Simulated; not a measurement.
# Se2Pt, PBE: a self-consistent calculation at fixed positions

Program: an electronic-structure code (development build), plane waves with its own PAW datasets. The cell matches entry 1537202 of the Crystallography Open Database, at 1.030 times its volume per atom.

## Input

Lengths are in Å, energies in eV and positions fractional. Keys for the starting density, mixing and convergence are left out.

```yaml
crystal:
  lattice:
    - [3.765081, 0.0, 0.0]
    - [-1.88254, 3.260656, 0.0]
    - [0.0, 0.0, 5.081616]
  atoms:
    - { symbol: Se, position: [0.3333, 0.6667, 0.255] }
    - { symbol: Se, position: [0.6667, 0.3333, 0.745] }
    - { symbol: Pt, position: [0.0, 0.0, 0.0] }
kpoints:
  mp_grid: { grid: [6, 6, 4], shift: [0.0, 0.0, 0.0] }
magnetization:
  spin_polarized: false
scf:
  occupations: { method: fermi_dirac }
  lower_state_search: "off"
hamiltonian:
  pseudopotentials: { kind: paw }
  xc: pbe
basis:
  ecutwfc: 420
```

## Result

- Free energy: -23462.3283 eV per cell, -7820.7761 eV per atom (its zero depends on the PAW datasets)
- Energy extrapolated to zero smearing: -23462.3169 eV per cell
- Valence electrons: 50
- k-points at the start of the run: 47
- Spin: not polarised

Electrons near each atom are the smooth valence density's integral over a sphere (radii in Å: Se 1.40, Pt 1.40). The spheres may overlap, only waves up to 11 Å⁻¹ are summed, and the values aren't ionic charges.

| Atom | Electrons |
|---|---|
| Se 1 | 15.02 |
| Se 2 | 15.02 |
| Pt 3 | 17.11 |

Long-wave Fourier components of the smooth valence density, as its integral over the cell times exp(-iG·r), in electrons:

| h k l | d, Å | Re | Im |
|---|---|---|---|
| 0 0 1 | 5.082 | 14.0 | 0.00 |
| 1 0 0 | 3.261 | 0.24 | 0.00 |
| 0 1 0 | 3.261 | 0.24 | 0.00 |
| 1 -1 0 | 3.261 | 0.23 | 0.00 |
| 1 0 1 | 2.744 | -7.46 | 0.00 |
| 1 0 -1 | 2.744 | 27.9 | 0.00 |
| 0 1 1 | 2.744 | 27.9 | 0.00 |
| 0 1 -1 | 2.744 | -7.46 | 0.00 |
| 1 -1 1 | 2.744 | 27.8 | 0.00 |
| 1 -1 -1 | 2.744 | -7.45 | 0.00 |
| 0 0 2 | 2.541 | -10.1 | 0.00 |
| 1 0 2 | 2.004 | 15.0 | 0.00 |
| 1 0 -2 | 2.004 | 13.2 | 0.00 |
| 0 1 2 | 2.004 | 13.2 | 0.00 |

This state isn't known to be the ground state.
